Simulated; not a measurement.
# I2O4Sr2Bi2, B3LYP: a self-consistent calculation at fixed positions

Program: an electronic-structure code (development build), plane waves with its own PAW datasets. The cell matches entry 1533335 of the Crystallography Open Database, at 1.000 times its volume per atom.

## Input

Lengths are in Å, energies in eV and positions fractional. Keys for the starting density, mixing and convergence are left out.

```yaml
crystal:
  lattice:
    - [5.872139, 0.0, 0.0]
    - [2.936069, -6.767014, 0.0]
    - [0.0, 0.0, -5.736142]
  atoms:
    - { symbol: I, position: [0.7445, 0.511, 0.75] }
    - { symbol: I, position: [0.2555, 0.489, 0.25] }
    - { symbol: O, position: [0.247, 0.0, 0.0] }
    - { symbol: O, position: [0.753, 0.0, 0.5] }
    - { symbol: O, position: [0.753, 0.0, 0.0] }
    - { symbol: O, position: [0.247, 0.0, 0.5] }
    - { symbol: Sr, position: [0.405, 0.19, 0.75] }
    - { symbol: Sr, position: [0.595, 0.81, 0.25] }
    - { symbol: Bi, position: [0.0739, 0.8522, 0.75] }
    - { symbol: Bi, position: [0.9261, 0.1478, 0.25] }
kpoints:
  mp_grid: { grid: [2, 2, 2], shift: [0, 0, 0] }
magnetization:
  spin_polarized: false
scf:
  occupations: { method: fermi_dirac }
hamiltonian:
  pseudopotentials: { kind: paw }
  xc: b3lyp
basis:
  ecutwfc: 420
```

## Result

The hybrid ran on the mesh above. Its free energy and density were then corrected to a 4×3×3 mesh, by adding the change that a BLYP run showed between the two meshes.

- Free energy: -49278.6603 eV per cell, -4927.8660 eV per atom (its zero depends on the PAW datasets)
- Valence electrons: 108
- k-points at the start of the run: 6
- Spin: not polarised

Electrons near each atom are the smooth valence density's integral over a sphere (radii in Å: I 1.40, O 0.95, Sr 1.40, Bi 1.40). The spheres may overlap, only waves up to 11 Å⁻¹ are summed, and the values aren't ionic charges.

| Atom | Electrons |
|---|---|
| I 1 | 15.18 |
| I 2 | 15.18 |
| O 3 | 5.70 |
| O 4 | 5.70 |
| O 5 | 5.70 |
| O 6 | 5.70 |
| Sr 7 | 8.10 |
| Sr 8 | 8.10 |
| Bi 9 | 12.66 |
| Bi 10 | 12.66 |

Long-wave Fourier components of the smooth valence density, as its integral over the cell times exp(-iG·r), in electrons:

| h k l | d, Å | Re | Im |
|---|---|---|---|
| 0 1 0 | 6.767 | 14.2 | 0.00 |
| 1 0 0 | 5.387 | 8.06 | 0.00 |
| 1 1 0 | 5.387 | 8.06 | 0.00 |
| 0 1 1 | 4.376 | -6.54 | 0.00 |
| 0 1 -1 | 4.376 | 6.54 | 0.00 |
| 1 0 1 | 3.927 | -9.05 | 0.00 |
| 1 0 -1 | 3.927 | 9.05 | 0.00 |
| 1 1 1 | 3.927 | 9.05 | 0.00 |
| 1 1 -1 | 3.927 | -9.05 | 0.00 |
| 1 2 0 | 3.578 | 8.25 | 0.00 |
| 1 -1 0 | 3.578 | 8.25 | 0.00 |
| 0 2 0 | 3.384 | 28.9 | 0.00 |
| 1 2 1 | 3.035 | -45.3 | 0.00 |
| 1 2 -1 | 3.035 | 45.3 | 0.00 |

This state isn't known to be the ground state.
